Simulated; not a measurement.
# Ho2Ir4, r2SCAN: a self-consistent calculation at fixed positions

Program: an electronic-structure code (development build), plane waves with its own PAW datasets. The cell matches entry 1523599 of the Crystallography Open Database, at 1.002 times its volume per atom.

## Input

Lengths are in Å, energies in eV and positions fractional. Keys for the starting density, mixing and convergence are left out.

```yaml
crystal:
  lattice:
    - [0.0, 3.75468491, 3.75468491]
    - [3.75468491, 0.0, 3.75468491]
    - [3.75468491, 3.75468491, 0.0]
  atoms:
    - { symbol: Ho, position: [0.0, 0.0, 0.0] }
    - { symbol: Ho, position: [0.25, 0.25, 0.25] }
    - { symbol: Ir, position: [0.625, 0.625, 0.625] }
    - { symbol: Ir, position: [0.125, 0.625, 0.625] }
    - { symbol: Ir, position: [0.625, 0.625, 0.125] }
    - { symbol: Ir, position: [0.625, 0.125, 0.625] }
kpoints:
  mp_grid: { grid: [4, 4, 4], shift: [0.0, 0.0, 0.0] }
magnetization:
  spin_polarized: true
scf:
  occupations: { method: fermi_dirac }
hamiltonian:
  pseudopotentials: { kind: paw }
  xc: r2scan
basis:
  ecutwfc: 500
```

## Result

- Free energy: -70464.1624 eV per cell, -11744.0271 eV per atom (its zero depends on the PAW datasets)
- Energy extrapolated to zero smearing: -70464.0888 eV per cell
- Valence electrons: 110
- k-points at the start of the run: 36 (the crystal's symmetry wasn't imposed)
- Spin: collinear
- Total spin moment of the cell: about 7.8 μB

Electrons near each atom are the smooth valence density's integral over a sphere (radii in Å: Ho 1.40, Ir 1.40). The spheres may overlap, only waves up to 11 Å⁻¹ are summed, and the values aren't ionic charges. The spin moments are the program's own, from other spheres that don't overlap.

| Atom | Electrons | Spin moment, μB |
|---|---|---|
| Ho 1 | 18.88 | 3.97 |
| Ho 2 | 18.88 | 3.97 |
| Ir 3 | 16.22 | -0.05 |
| Ir 4 | 16.22 | -0.05 |
| Ir 5 | 16.22 | -0.04 |
| Ir 6 | 16.22 | -0.04 |

Long-wave Fourier components of the smooth valence density, as its integral over the cell times exp(-iG·r), in electrons:

| h k l | d, Å | Re | Im |
|---|---|---|---|
| 0 0 1 | 4.335 | -1.99 | 1.99 |
| 0 1 0 | 4.335 | -1.99 | 1.99 |
| 1 0 0 | 4.335 | -1.99 | 1.99 |
| 1 1 1 | 4.335 | -1.99 | -1.99 |
| 0 1 -1 | 2.655 | 24.3 | 0.00 |
| 1 0 -1 | 2.655 | 24.3 | 0.00 |
| 1 1 2 | 2.655 | 24.3 | 0.00 |
| 1 2 1 | 2.655 | 24.3 | 0.00 |
| 1 -1 0 | 2.655 | 24.3 | 0.00 |
| 2 1 1 | 2.655 | 24.3 | 0.00 |
| 1 1 -1 | 2.264 | 20.6 | -20.6 |
| 1 2 0 | 2.264 | 20.6 | 20.6 |
| 2 1 0 | 2.264 | 20.6 | 20.6 |
| 2 2 1 | 2.264 | 20.6 | -20.6 |

This state isn't known to be the ground state. An open f shell has many self-consistent states, and a run often ends in a higher one.
